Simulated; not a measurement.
# Pb2F2Br2, LDA: a self-consistent calculation at fixed positions

Program: an electronic-structure code (development build), plane waves with its own PAW datasets. The cell is a slab in vacuum. It was generated, and needn't be a real material.

## Input

Lengths are in Å, energies in eV and positions fractional. Keys for the starting density, mixing and convergence are left out.

```yaml
crystal:
  lattice:
    - [4.164839, 0.0, 0.0]
    - [-0.172491, 7.525434, 0.0]
    - [0.0, 0.0, 21.18967019]
  atoms:
    - { symbol: Pb, position: [0.524301, 0.198234, 0.43938163] }
    - { symbol: Pb, position: [0.03132, 0.802165, 0.53533126] }
    - { symbol: F, position: [0.987776, 0.022552, 0.45540585] }
    - { symbol: F, position: [0.550133, 0.006102, 0.56061837] }
    - { symbol: Br, position: [0.498571, 0.6378, 0.45094423] }
    - { symbol: Br, position: [0.054002, 0.387054, 0.54192242] }
kpoints:
  mp_grid: { grid: [4, 3, 1], shift: [0.5, 0.5, 0.0] }
magnetization:
  spin_polarized: false
scf:
  occupations: { method: fermi_dirac }
hamiltonian:
  pseudopotentials: { kind: paw }
  xc: lda
basis:
  ecutwfc: 420
efield:
  axis: 3
  dipole_correction: true
```

## Result

- Free energy: -30181.2270 eV per cell, -5030.2045 eV per atom (its zero depends on the PAW datasets)
- Energy extrapolated to zero smearing: -30181.2269 eV per cell
- Valence electrons: 56
- k-points at the start of the run: 6
- Spin: not polarised

Electrons near each atom are the smooth valence density's integral over a sphere (radii in Å: Pb 1.40, F 0.96, Br 1.40). The spheres may overlap, only waves up to 11 Å⁻¹ are summed, and the values aren't ionic charges.

| Atom | Electrons |
|---|---|
| Pb 1 | 11.68 |
| Pb 2 | 11.76 |
| F 3 | 6.63 |
| F 4 | 6.57 |
| Br 5 | 6.03 |
| Br 6 | 5.96 |

Long-wave Fourier components of the smooth valence density, as the integral over the cell of the density times exp(-iG·r), in electrons:

| h k l | d, Å | Re | Im |
|---|---|---|---|
| 0 0 1 | 21.190 | -52.6 | -1.63 |
| 0 0 2 | 10.595 | 43.2 | 2.70 |
| 0 1 0 | 7.525 | 12.7 | -0.51 |
| 0 1 1 | 7.091 | -16.2 | 0.18 |
| 0 1 -1 | 7.091 | -7.65 | -0.13 |
| 0 0 3 | 7.063 | -29.8 | -2.87 |
| 0 1 2 | 6.135 | 17.5 | 1.07 |
| 0 1 -2 | 6.135 | 1.79 | 1.51 |
| 0 0 4 | 5.297 | 15.0 | 2.15 |
| 0 1 3 | 5.150 | -16.5 | -2.91 |
| 0 1 -3 | 5.150 | 3.97 | -3.16 |
| 0 1 4 | 4.332 | 13.5 | 4.87 |
| 0 1 -4 | 4.332 | -8.85 | 4.57 |
| 0 0 5 | 4.238 | -1.38 | -0.81 |

This state isn't known to be the ground state.
